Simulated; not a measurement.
# LaIr3B2, PBE +U: a self-consistent calculation at fixed positions

Program: an electronic-structure code (development build), plane waves with its own PAW datasets. The cell is strained, with displaced atoms. It was generated, and needn't be a real material.

## Input

Lengths are in Å, energies in eV and positions fractional. Keys for the starting density, mixing and convergence are left out.

```yaml
crystal:
  lattice:
    - [5.717472, 0.075943, -0.026005]
    - [-2.792967, 4.788045, 0.001873]
    - [-0.014619, -0.007224, 3.214994]
  atoms:
    - { symbol: La, position: [0.96596, 0.038927, 0.088799] }
    - { symbol: Ir, position: [0.504011, 0.981181, 0.472269], spin: 1, spin_axis: [1.0, 0.0, 0.0] }
    - { symbol: Ir, position: [0.468549, 0.499423, 0.504399], spin: 1, spin_axis: [-0.5, 0.86602, 0.0] }
    - { symbol: Ir, position: [0.013645, 0.521818, 0.560499], spin: 1, spin_axis: [-0.49999, -0.86603, 0.0] }
    - { symbol: B, position: [0.360012, 0.671121, 0.950336] }
    - { symbol: B, position: [0.615865, 0.293665, 0.041293] }
kpoints:
  mp_grid: { grid: [4, 4, 6], shift: [0.0, 0.5, 0.0] }
magnetization:
  noncollinear: true
  spin_orbit: false
scf:
  occupations: { method: fermi_dirac }
hamiltonian:
  pseudopotentials: { kind: paw }
  xc: pbe
  hubbard:
    projectors: all-electron-ortho-atomic
    sites: [{ species: Ir, l: d, u_eff: 3.0 }]
basis:
  ecutwfc: 420
```

## Result

- Free energy: -42362.5619 eV per cell, -7060.4270 eV per atom (its zero depends on the PAW datasets)
- Energy extrapolated to zero smearing: -42362.5234 eV per cell
- Valence electrons: 68
- k-points at the start of the run: 96
- Spin: spinor wavefunctions
- Total spin moment of the cell: about (-0.1, -0.1, 0.0) μB

Electrons near each atom are the smooth valence density's integral over a sphere (radii in Å: La 1.40, Ir 1.40, B 1.15). The spheres may overlap, only waves up to 11 Å⁻¹ are summed, and the values aren't ionic charges. The spin moments are the program's own, under a smooth weight round each atom that overlaps its neighbours', so an atom can show some of a neighbour's spin and they needn't add up to the total.

| Atom | Electrons | Spin moment (x, y, z), μB |
|---|---|---|
| La 1 | 8.36 | 0.00, 0.00, 0.00 |
| Ir 2 | 16.45 | 0.00, 0.00, 0.00 |
| Ir 3 | 16.40 | 0.00, 0.00, 0.00 |
| Ir 4 | 16.09 | -0.07, -0.13, 0.00 |
| B 5 | 3.31 | 0.00, 0.00, 0.00 |
| B 6 | 2.79 | 0.00, 0.00, 0.00 |

Eigenvalues of the Hubbard occupation matrices (spin and orbital together):

- Ir 2 5d: 0.73 0.73 0.73 0.73 0.77 0.77 0.85 0.85 0.89 0.89
- Ir 3 5d: 0.73 0.73 0.73 0.73 0.77 0.77 0.87 0.87 0.89 0.89
- Ir 4 5d: 0.65 0.74 0.75 0.77 0.78 0.81 0.84 0.85 0.91 0.91

Long-wave Fourier components of the smooth valence density, as its integral over the cell times exp(-iG·r), in electrons:

| h k l | d, Å | Re | Im |
|---|---|---|---|
| 1 0 0 | 4.977 | -9.56 | -2.24 |
| 1 -1 0 | 4.861 | -9.19 | 7.22 |
| 0 1 0 | 4.825 | -8.38 | 1.52 |
| 0 0 1 | 3.215 | -24.3 | 0.09 |
| 2 -1 0 | 2.858 | -3.97 | -2.56 |
| 1 1 0 | 2.836 | -3.76 | 3.41 |
| 1 -2 0 | 2.771 | -4.22 | 4.19 |
| 1 0 -1 | 2.713 | 9.33 | -0.21 |
| 1 -1 -1 | 2.688 | 9.26 | 1.76 |
| 1 0 1 | 2.688 | 11.7 | 5.61 |
| 0 1 -1 | 2.681 | 11.5 | 4.02 |
| 1 -1 1 | 2.675 | 10.2 | -4.38 |
| 0 1 1 | 2.670 | 8.85 | -9.65 |
| 2 0 0 | 2.488 | 25.7 | 2.41 |

This state isn't known to be the ground state.
